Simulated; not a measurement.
# O6Se2Ag6N2, PBE: a self-consistent calculation at fixed positions

Program: an electronic-structure code (development build), plane waves with its own PAW datasets. The cell matches entry 7109279 of the Crystallography Open Database, at 1.016 times its volume per atom.

## Input

Lengths are in Å, energies in eV and positions fractional. Keys for the starting density, mixing and convergence are left out.

```yaml
crystal:
  lattice:
    - [4.252766, 2.455336, 3.81017]
    - [-4.252766, 2.455336, 3.81017]
    - [0.0, -4.910673, 3.81017]
  atoms:
    - { symbol: O, position: [0.1848, 0.1373, 0.8483] }
    - { symbol: O, position: [0.8483, 0.1848, 0.1373] }
    - { symbol: O, position: [0.1373, 0.8483, 0.1848] }
    - { symbol: O, position: [0.3483, 0.6373, 0.6848] }
    - { symbol: O, position: [0.6373, 0.6848, 0.3483] }
    - { symbol: O, position: [0.6848, 0.3483, 0.6373] }
    - { symbol: Se, position: [0.0, 0.0, 0.0] }
    - { symbol: Se, position: [0.5, 0.5, 0.5] }
    - { symbol: Ag, position: [0.9859, 0.8343, 0.5198] }
    - { symbol: Ag, position: [0.5198, 0.9859, 0.8343] }
    - { symbol: Ag, position: [0.8343, 0.5198, 0.9859] }
    - { symbol: Ag, position: [0.0198, 0.3343, 0.4859] }
    - { symbol: Ag, position: [0.3343, 0.4859, 0.0198] }
    - { symbol: Ag, position: [0.4859, 0.0198, 0.3343] }
    - { symbol: "N", position: [0.8523, 0.8523, 0.8523] }
    - { symbol: "N", position: [0.3523, 0.3523, 0.3523] }
kpoints:
  mp_grid: { grid: [3, 3, 3], shift: [0.5, 0.5, 0.5] }
magnetization:
  spin_polarized: false
scf:
  occupations: { method: fermi_dirac }
  lower_state_search: "off"
hamiltonian:
  pseudopotentials: { kind: paw }
  xc: pbe
basis:
  ecutwfc: 420
```

## Result

- Free energy: -60639.0924 eV per cell, -3789.9433 eV per atom (its zero depends on the PAW datasets)
- Energy extrapolated to zero smearing: -60639.0910 eV per cell
- Valence electrons: 192
- k-points at the start of the run: 6
- Spin: not polarised

Electrons near each atom are the smooth valence density's integral over a sphere (radii in Å: O 0.95, Se 1.40, Ag 1.40, N 1.02). The spheres may overlap, only waves up to 11 Å⁻¹ are summed, and the values aren't ionic charges.

| Atom | Electrons |
|---|---|
| O 1 | 5.73 |
| O 2 | 5.73 |
| O 3 | 5.73 |
| O 4 | 5.73 |
| O 5 | 5.73 |
| O 6 | 5.73 |
| Se 7 | 17.73 |
| Se 8 | 17.73 |
| Ag 9 | 17.96 |
| Ag 10 | 17.96 |
| Ag 11 | 17.96 |
| Ag 12 | 17.96 |
| Ag 13 | 17.96 |
| Ag 14 | 17.96 |
| N 15 | 5.04 |
| N 16 | 5.04 |

Long-wave Fourier components of the smooth valence density, as the integral over the cell of the density times exp(-iG·r), in electrons:

| h k l | d, Å | Re | Im |
|---|---|---|---|
| 1 1 0 | 4.516 | 2.63 | 2.08 |
| 0 1 1 | 4.516 | 2.63 | 2.08 |
| 1 0 1 | 4.516 | 2.63 | 2.08 |
| 0 1 -1 | 4.253 | 11.3 | 0.00 |
| 1 0 -1 | 4.253 | 11.3 | 0.00 |
| 1 -1 0 | 4.253 | 11.3 | 0.00 |
| 0 0 2 | 3.096 | 46.9 | 20.3 |
| 0 2 0 | 3.096 | 46.9 | 20.3 |
| 2 0 0 | 3.096 | 46.9 | 20.3 |
| 1 2 0 | 2.838 | -34.1 | 18.1 |
| 0 1 2 | 2.838 | -34.1 | 18.1 |
| 0 2 1 | 2.838 | 34.1 | -18.1 |
| 2 1 0 | 2.838 | 34.1 | -18.1 |
| 1 0 2 | 2.838 | 34.1 | -18.1 |

This state isn't known to be the ground state.
